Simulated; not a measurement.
# Ni2Si2U, a composed functional: a self-consistent calculation at fixed positions

Program: an electronic-structure code (development build), plane waves with its own PAW datasets. The cell matches entry 1537975 of the Crystallography Open Database, at 1.029 times its volume per atom.

## Input

Lengths are in Å, energies in eV and positions fractional. Keys for the starting density, mixing and convergence are left out.

```yaml
crystal:
  lattice:
    - [0.0, 4.008271, 0.0]
    - [4.008271, 0.0, 0.0]
    - [2.004136, 2.004136, -4.807512]
  atoms:
    - { symbol: Ni, position: [0.75, 0.25, 0.5] }
    - { symbol: Ni, position: [0.25, 0.75, 0.5] }
    - { symbol: Si, position: [0.372, 0.372, 0.256] }
    - { symbol: Si, position: [0.628, 0.628, 0.744] }
    - { symbol: U, position: [0.0, 0.0, 0.0] }
kpoints:
  mp_grid: { grid: [5, 5, 4], shift: [0.5, 0.5, 0.5] }
magnetization:
  spin_polarized: false
scf:
  occupations: { method: fermi_dirac, width: 0.0258 }
  lower_state_search: "off"
hamiltonian:
  pseudopotentials: { kind: paw }
  xc:
    exchange: { pbe: { weight: 1.0, kappa: 0.528, mu: 0.1964 } }
    correlation: pbe
basis:
  ecutwfc: 420
```

## Result

- Free energy: -26943.1776 eV per cell, -5388.6355 eV per atom (its zero depends on the PAW datasets)
- Energy extrapolated to zero smearing: -26943.1650 eV per cell
- Valence electrons: 58
- k-points at the start of the run: 30
- Spin: not polarised

Electrons near each atom are the smooth valence density's integral over a sphere (radii in Å: Ni 1.38, Si 1.40, U 1.40). The spheres may overlap, only waves up to 11 Å⁻¹ are summed, and the values aren't ionic charges.

| Atom | Electrons |
|---|---|
| Ni 1 | 17.96 |
| Ni 2 | 17.96 |
| Si 3 | 3.73 |
| Si 4 | 3.73 |
| U 5 | 10.80 |

Long-wave Fourier components of the smooth valence density, as the integral over the cell of the density times exp(-iG·r), in electrons:

| h k l | d, Å | Re | Im |
|---|---|---|---|
| 0 0 1 | 4.808 | -22.8 | 0.00 |
| 0 1 0 | 3.700 | 4.84 | 0.00 |
| 0 1 1 | 3.700 | 4.84 | 0.00 |
| 1 0 0 | 3.700 | 4.84 | 0.00 |
| 1 0 1 | 3.700 | 4.84 | 0.00 |
| 1 1 1 | 2.834 | -19.9 | 0.00 |
| 1 -1 0 | 2.834 | -19.9 | 0.00 |
| 0 1 2 | 2.503 | 4.57 | 0.00 |
| 0 1 -1 | 2.503 | 4.57 | 0.00 |
| 1 0 2 | 2.503 | 4.57 | 0.00 |
| 1 0 -1 | 2.503 | 4.57 | 0.00 |
| 1 1 0 | 2.442 | 27.7 | 0.00 |
| 1 1 2 | 2.442 | 27.7 | 0.00 |
| 1 -1 1 | 2.442 | 27.7 | 0.00 |

This state isn't known to be the ground state. Spin polarisation was switched off, and a magnetic state may lie much lower.
